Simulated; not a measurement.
# Pb2Se2O6, r2SCAN: a self-consistent calculation at fixed positions

Program: an electronic-structure code (development build), plane waves with its own PAW datasets. The cell is strained, with displaced atoms. It was generated, and needn't be a real material.

## Input

Lengths are in Å, energies in eV and positions fractional. Keys for the starting density, mixing and convergence are left out.

```yaml
crystal:
  lattice:
    - [4.504873, 0.00749, 0.097649]
    - [0.009089, 5.400281, 0.048735]
    - [-1.736557, 0.053094, 6.218029]
  atoms:
    - { symbol: Pb, position: [0.613673, 0.226243, 0.325263] }
    - { symbol: Pb, position: [0.404871, 0.730019, 0.710852] }
    - { symbol: Se, position: [0.053266, 0.739723, 0.170476] }
    - { symbol: Se, position: [0.890521, 0.258065, 0.826464] }
    - { symbol: O, position: [0.706629, 0.765882, 0.113738] }
    - { symbol: O, position: [0.356145, 0.239177, 0.923007] }
    - { symbol: O, position: [0.237871, 0.48664, 0.335655] }
    - { symbol: O, position: [0.862988, 0.003711, 0.645078] }
    - { symbol: O, position: [0.806093, 0.492295, 0.632458] }
    - { symbol: O, position: [0.182901, 0.005166, 0.321327] }
kpoints:
  mp_grid: { grid: [4, 4, 3], shift: [0.0, 0.0, 0.0] }
magnetization:
  spin_polarized: false
scf:
  occupations: { method: fermi_dirac }
  lower_state_search: "off"
hamiltonian:
  pseudopotentials: { kind: paw }
  xc: r2scan
basis:
  ecutwfc: 500
```

## Result

- Free energy: -38201.7165 eV per cell, -3820.1717 eV per atom (its zero depends on the PAW datasets)
- Energy extrapolated to zero smearing: -38201.7165 eV per cell
- Valence electrons: 96
- k-points at the start of the run: 26
- Spin: not polarised

Electrons near each atom are the smooth valence density's integral over a sphere (radii in Å: Pb 1.40, Se 1.40, O 0.95). The spheres may overlap, only waves up to 11 Å⁻¹ are summed, and the values aren't ionic charges.

| Atom | Electrons |
|---|---|
| Pb 1 | 11.98 |
| Pb 2 | 11.76 |
| Se 3 | 17.21 |
| Se 4 | 15.74 |
| O 5 | 5.99 |
| O 6 | 5.51 |
| O 7 | 5.72 |
| O 8 | 5.67 |
| O 9 | 5.74 |
| O 10 | 5.73 |

Long-wave Fourier components of the smooth valence density, as the integral over the cell of the density times exp(-iG·r), in electrons:

| h k l | d, Å | Re | Im |
|---|---|---|---|
| 0 0 1 | 6.253 | 1.92 | -1.45 |
| 0 1 0 | 5.400 | -0.33 | -1.13 |
| 1 0 0 | 4.365 | 9.31 | 4.45 |
| 0 1 1 | 4.124 | 10.1 | -0.28 |
| 1 0 -1 | 4.087 | 16.9 | 1.08 |
| 0 1 -1 | 4.051 | -9.34 | 4.48 |
| 1 1 0 | 3.408 | 14.2 | 3.82 |
| 1 -1 0 | 3.382 | -11.0 | -1.72 |
| 1 -1 -1 | 3.265 | 27.6 | 1.02 |
| 1 1 -1 | 3.252 | -35.0 | -4.57 |
| 1 0 1 | 3.224 | -3.83 | -2.14 |
| 0 0 2 | 3.127 | -26.8 | 0.24 |
| 1 0 -2 | 2.906 | -12.2 | 7.72 |
| 1 1 1 | 2.786 | 18.7 | 7.13 |

This state isn't known to be the ground state.
